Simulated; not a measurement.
# Mn2O2Rb2, a composed functional: a self-consistent calculation at fixed positions

Program: an electronic-structure code (development build), plane waves with its own PAW datasets. The cell is a known structure type with other elements put in, at an estimated volume. It was generated, and needn't be a real material.

## Input

Lengths are in Å, energies in eV and positions fractional. Keys for the starting density, mixing and convergence are left out.

```yaml
crystal:
  lattice:
    - [4.015692, 0.0, 0.0]
    - [0.0, 4.015692, 0.0]
    - [0.0, 0.0, 7.488239]
  atoms:
    - { symbol: Mn, position: [0.0, 0.0, 0.0] }
    - { symbol: Mn, position: [0.5, 0.5, 0.0] }
    - { symbol: O, position: [0.0, 0.5, 0.1764] }
    - { symbol: O, position: [0.5, 0.0, 0.8236] }
    - { symbol: Rb, position: [0.0, 0.5, 0.6414] }
    - { symbol: Rb, position: [0.5, 0.0, 0.3586] }
kpoints:
  mp_grid: { grid: [3, 3, 2], shift: [0, 0, 0] }
magnetization:
  spin_polarized: false
scf:
  occupations: { method: fermi_dirac }
hamiltonian:
  pseudopotentials: { kind: paw }
  xc:
    exchange: hjs_pbesol
    correlation: pbesol
    exx: { coeff: 0.187, omega: 0.255 }
basis:
  ecutwfc: 420
```

## Result

The hybrid ran on the mesh above. Its free energy and density were then corrected to a 5×5×3 mesh, by adding the change that a PBEsol run showed between the two meshes.

- Free energy: -15321.8848 eV per cell, -2553.6475 eV per atom (its zero depends on the PAW datasets)
- Valence electrons: 60
- k-points at the start of the run: 6
- Spin: not polarised

Electrons near each atom are the smooth valence density's integral over a sphere (radii in Å: Mn 1.40, O 0.95, Rb 1.40). The spheres may overlap, only waves up to 11 Å⁻¹ are summed, and the values aren't ionic charges.

| Atom | Electrons |
|---|---|
| Mn 1 | 13.97 |
| Mn 2 | 13.97 |
| O 3 | 5.46 |
| O 4 | 5.46 |
| Rb 5 | 7.49 |
| Rb 6 | 7.49 |

Long-wave Fourier components of the smooth valence density, as its integral over the cell times exp(-iG·r), in electrons:

| h k l | d, Å | Re | Im |
|---|---|---|---|
| 0 0 1 | 7.488 | 23.6 | 0.00 |
| 0 0 2 | 3.744 | 14.8 | 0.00 |
| 0 1 1 | 3.539 | 0.00 | 1.14 |
| 0 1 -1 | 3.539 | 0.00 | -1.14 |
| 1 0 1 | 3.539 | 0.00 | -1.14 |
| 1 0 -1 | 3.539 | 0.00 | 1.14 |
| 1 1 0 | 2.840 | 3.60 | 0.00 |
| 1 -1 0 | 2.840 | 3.60 | 0.00 |
| 0 1 2 | 2.739 | 0.00 | 13.6 |
| 0 1 -2 | 2.739 | 0.00 | -13.6 |
| 1 0 2 | 2.739 | 0.00 | -13.6 |
| 1 0 -2 | 2.739 | 0.00 | 13.6 |
| 1 1 1 | 2.655 | 20.0 | 0.00 |
| 1 1 -1 | 2.655 | 20.0 | 0.00 |

This state isn't known to be the ground state.
